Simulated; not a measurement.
# SrGa4, r2SCAN: a self-consistent calculation at fixed positions

Program: an electronic-structure code (development build), plane waves with its own PAW datasets. The cell is a known structure type with other elements put in, at an estimated volume, with no exact symmetry. It was generated, and needn't be a real material.

## Input

Lengths are in Å, energies in eV and positions fractional. Keys for the starting density, mixing and convergence are left out.

```yaml
crystal:
  lattice:
    - [-0.06242534, 4.43318163, -0.07260663]
    - [4.57603972, -0.06242534, 0.03975076]
    - [2.20868542, 2.27327426, -5.37738185]
  atoms:
    - { symbol: Sr, position: [0.970145, 0.942051, 0.017398] }
    - { symbol: Ga, position: [0.343665, 0.374865, 0.251921] }
    - { symbol: Ga, position: [0.630313, 0.657457, 0.762762] }
    - { symbol: Ga, position: [0.752111, 0.260563, 0.476896] }
    - { symbol: Ga, position: [0.280011, 0.757017, 0.482698] }
kpoints:
  mp_grid: { grid: [5, 4, 4], shift: [0.5, 0.0, 0.0] }
magnetization:
  spin_polarized: false
scf:
  occupations: { method: cold, width: 0.0538 }
  lower_state_search: "off"
hamiltonian:
  pseudopotentials: { kind: paw }
  xc: r2scan
basis:
  ecutwfc: 500
```

## Result

- Free energy: -18718.1630 eV per cell, -3743.6326 eV per atom (its zero depends on the PAW datasets)
- Energy extrapolated to zero smearing: -18718.1631 eV per cell
- Valence electrons: 62
- k-points at the start of the run: 42
- Spin: not polarised

Electrons near each atom are the smooth valence density's integral over a sphere (radii in Å: Sr 1.40, Ga 1.40). The spheres may overlap, only waves up to 11 Å⁻¹ are summed, and the values aren't ionic charges.

| Atom | Electrons |
|---|---|
| Sr 1 | 8.04 |
| Ga 2 | 12.21 |
| Ga 3 | 12.06 |
| Ga 4 | 12.07 |
| Ga 5 | 12.06 |

Long-wave Fourier components of the smooth valence density, as the integral over the cell of the density times exp(-iG·r), in electrons:

| h k l | d, Å | Re | Im |
|---|---|---|---|
| 0 0 1 | 5.358 | -14.4 | -3.73 |
| 0 1 0 | 4.233 | -7.67 | 3.70 |
| 0 1 1 | 4.181 | -10.8 | 4.08 |
| 1 0 1 | 4.142 | -8.55 | -0.04 |
| 1 0 0 | 4.048 | -8.79 | 0.28 |
| 1 -1 0 | 3.227 | 4.65 | 3.44 |
| 1 1 1 | 3.140 | 3.73 | 1.42 |
| 0 1 -1 | 2.839 | 17.6 | 1.13 |
| 1 0 2 | 2.826 | 12.1 | -0.56 |
| 1 -1 1 | 2.809 | 22.3 | 0.34 |
| 0 1 2 | 2.792 | 14.5 | -1.26 |
| 1 0 -1 | 2.738 | 18.1 | 2.58 |
| 1 1 2 | 2.722 | 25.7 | 2.42 |
| 1 -1 -1 | 2.722 | 21.2 | -3.13 |

This state isn't known to be the ground state.
